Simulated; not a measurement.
# Ti2F2Cl, a composed functional: a self-consistent calculation at fixed positions

Program: an electronic-structure code (development build), plane waves with its own PAW datasets. The cell is a known structure type with other elements put in, at an estimated volume. It was generated, and needn't be a real material.

## Input

Lengths are in Å, energies in eV and positions fractional. Keys for the starting density, mixing and convergence are left out.

```yaml
crystal:
  lattice:
    - [0.0, 3.520614, 0.0]
    - [3.520614, 0.0, 0.0]
    - [1.760307, 1.760307, -5.852684]
  atoms:
    - { symbol: Ti, position: [0.15, 0.15, 0.7] }
    - { symbol: Ti, position: [0.85, 0.85, 0.3] }
    - { symbol: F, position: [0.75, 0.25, 0.5] }
    - { symbol: F, position: [0.25, 0.75, 0.5] }
    - { symbol: Cl, position: [0.5, 0.5, 0.0] }
kpoints:
  mp_grid: { grid: [5, 5, 3], shift: [0.0, 0.0, 0.0] }
magnetization:
  spin_polarized: false
scf:
  occupations: { method: fermi_dirac, width: 0.0677 }
  lower_state_search: "off"
hamiltonian:
  pseudopotentials: { kind: paw }
  xc: { exchange: { rpbe: 0.16, b88: 0.84 }, correlation: pbesol }
basis:
  ecutwfc: 420
```

## Result

- Free energy: -7727.3022 eV per cell, -1545.4604 eV per atom (its zero depends on the PAW datasets)
- Energy extrapolated to zero smearing: -7727.2227 eV per cell
- Valence electrons: 45
- k-points at the start of the run: 24
- Spin: not polarised

Electrons near each atom are the smooth valence density's integral over a sphere (radii in Å: Ti 1.40, F 0.96, Cl 1.28). The spheres may overlap, only waves up to 11 Å⁻¹ are summed, and the values aren't ionic charges.

| Atom | Electrons |
|---|---|
| Ti 1 | 10.94 |
| Ti 2 | 10.94 |
| F 3 | 6.80 |
| F 4 | 6.80 |
| Cl 5 | 6.17 |

Long-wave Fourier components of the smooth valence density, as its integral over the cell times exp(-iG·r), in electrons:

| h k l | d, Å | Re | Im |
|---|---|---|---|
| 0 0 1 | 5.853 | -13.5 | 0.00 |
| 0 1 0 | 3.371 | 5.39 | 0.00 |
| 0 1 1 | 3.371 | 5.39 | 0.00 |
| 1 0 0 | 3.371 | 5.39 | 0.00 |
| 1 0 1 | 3.371 | 5.39 | 0.00 |
| 0 0 2 | 2.926 | 2.55 | 0.00 |
| 0 1 2 | 2.614 | -15.2 | 0.00 |
| 0 1 -1 | 2.614 | -15.2 | 0.00 |
| 1 0 2 | 2.614 | -15.2 | 0.00 |
| 1 0 -1 | 2.614 | -15.2 | 0.00 |
| 1 1 1 | 2.490 | 5.57 | 0.00 |
| 1 -1 0 | 2.490 | 5.57 | 0.00 |
| 1 1 0 | 2.291 | 7.61 | 0.00 |
| 1 1 2 | 2.291 | 7.62 | 0.00 |

This state isn't known to be the ground state.
